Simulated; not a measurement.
# Nb2Ir2, a composed functional: a self-consistent calculation at fixed positions

Program: an electronic-structure code (development build), plane waves with its own PAW datasets. The cell matches entry 1537841 of the Crystallography Open Database, at 0.964 times its volume per atom.

## Input

Lengths are in Å, energies in eV and positions fractional. Keys for the starting density, mixing and convergence are left out.

```yaml
crystal:
  lattice:
    - [3.97748147, 0.0, 0.0]
    - [0.0, 3.97748147, 0.0]
    - [0.0, 0.0, 3.81154731]
  atoms:
    - { symbol: Nb, position: [0.0, 0.5, 0.5] }
    - { symbol: Nb, position: [0.5, 0.0, 0.5] }
    - { symbol: Ir, position: [0.5, 0.5, 0.0] }
    - { symbol: Ir, position: [0.0, 0.0, 0.0] }
kpoints:
  mp_grid: { grid: [5, 5, 5], shift: [0.5, 0.5, 0.0] }
magnetization:
  spin_polarized: false
scf:
  occupations: { method: gaussian, width: 0.1028 }
  lower_state_search: "off"
hamiltonian:
  pseudopotentials: { kind: paw }
  xc: { exchange: { b88: 0.74, rpw86: 0.26 }, correlation: pbe }
basis:
  ecutwfc: 420
```

## Result

- Free energy: -33118.2570 eV per cell, -8279.5642 eV per atom (its zero depends on the PAW datasets)
- Energy extrapolated to zero smearing: -33118.2492 eV per cell
- Valence electrons: 60
- k-points at the start of the run: 18
- Spin: not polarised

Electrons near each atom are the smooth valence density's integral over a sphere (radii in Å: Nb 1.40, Ir 1.40). The spheres may overlap, only waves up to 11 Å⁻¹ are summed, and the values aren't ionic charges.

| Atom | Electrons |
|---|---|
| Nb 1 | 11.70 |
| Nb 2 | 11.70 |
| Ir 3 | 16.29 |
| Ir 4 | 16.29 |

Long-wave Fourier components of the smooth valence density, as its integral over the cell times exp(-iG·r), in electrons:

| h k l | d, Å | Re | Im |
|---|---|---|---|
| 0 0 1 | 3.812 | 7.09 | 0.00 |
| 1 1 0 | 2.812 | 6.04 | 0.00 |
| 1 -1 0 | 2.812 | 6.04 | 0.00 |
| 1 1 1 | 2.263 | 23.1 | 0.00 |
| 1 1 -1 | 2.263 | 23.1 | 0.00 |
| 1 -1 1 | 2.263 | 23.1 | 0.00 |
| 1 -1 -1 | 2.263 | 23.1 | 0.00 |
| 0 2 0 | 1.989 | 18.4 | 0.00 |
| 2 0 0 | 1.989 | 18.4 | 0.00 |
| 0 0 2 | 1.906 | 17.0 | 0.00 |
| 0 2 1 | 1.763 | 3.12 | 0.00 |
| 0 2 -1 | 1.763 | 3.12 | 0.00 |
| 2 0 1 | 1.763 | 3.12 | 0.00 |
| 2 0 -1 | 1.763 | 3.12 | 0.00 |

This state isn't known to be the ground state.
